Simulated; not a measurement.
# Se2Li4, r2SCAN: a self-consistent calculation at fixed positions

Program: an electronic-structure code (development build), plane waves with its own PAW datasets. The cell is strained, with displaced atoms. It was generated, and needn't be a real material.

## Input

Lengths are in Å, energies in eV and positions fractional. Keys for the starting density, mixing and convergence are left out.

```yaml
crystal:
  lattice:
    - [-2.885064, -0.031216, 2.79756]
    - [2.941306, 0.002934, 2.853803]
    - [0.03415, 5.895372, -0.028282]
  atoms:
    - { symbol: Se, position: [0.040162, 0.954116, 0.991979] }
    - { symbol: Se, position: [0.520144, 0.534848, 0.546073] }
    - { symbol: Li, position: [0.973285, 0.517875, 0.257476] }
    - { symbol: Li, position: [0.555748, 0.013285, 0.753566] }
    - { symbol: Li, position: [0.967036, 0.525551, 0.69146] }
    - { symbol: Li, position: [0.527908, 0.047877, 0.251493] }
kpoints:
  mp_grid: { grid: [5, 5, 3], shift: [0.5, 0.5, 0.0] }
magnetization:
  spin_polarized: false
scf:
  occupations: { method: methfessel_paxton, width: 0.0418 }
  lower_state_search: "off"
hamiltonian:
  pseudopotentials: { kind: paw }
  xc: r2scan
basis:
  ecutwfc: 500
```

## Result

- Free energy: -11783.9593 eV per cell, -1963.9932 eV per atom (its zero depends on the PAW datasets)
- Energy extrapolated to zero smearing: -11783.9593 eV per cell
- Valence electrons: 44
- k-points at the start of the run: 38
- Spin: not polarised

Electrons near each atom are the smooth valence density's integral over a sphere (radii in Å: Se 1.40, Li 1.40). The spheres may overlap, only waves up to 11 Å⁻¹ are summed, and the values aren't ionic charges.

| Atom | Electrons |
|---|---|
| Se 1 | 15.21 |
| Se 2 | 15.34 |
| Li 3 | 2.84 |
| Li 4 | 3.14 |
| Li 5 | 3.55 |
| Li 6 | 2.78 |

Long-wave Fourier components of the smooth valence density, as its integral over the cell times exp(-iG·r), in electrons:

| h k l | d, Å | Re | Im |
|---|---|---|---|
| 0 0 1 | 5.895 | -0.34 | 4.73 |
| 0 1 0 | 4.096 | -0.31 | 6.32 |
| 1 0 0 | 4.016 | -0.22 | 0.35 |
| 0 1 1 | 3.366 | 21.8 | -1.74 |
| 0 1 -1 | 3.362 | 24.5 | 3.29 |
| 1 0 -1 | 3.343 | 22.4 | -1.70 |
| 1 0 1 | 3.296 | 20.9 | -7.31 |
| 0 0 2 | 2.947 | 13.1 | -5.83 |
| 1 -1 0 | 2.913 | 12.9 | -5.48 |
| 1 1 0 | 2.825 | 13.6 | -1.80 |
| 1 -1 -1 | 2.624 | 0.21 | -9.11 |
| 1 -1 1 | 2.599 | -0.92 | -2.20 |
| 1 1 -1 | 2.558 | 0.61 | 0.43 |
| 1 1 1 | 2.538 | 2.55 | 6.72 |

This state isn't known to be the ground state.
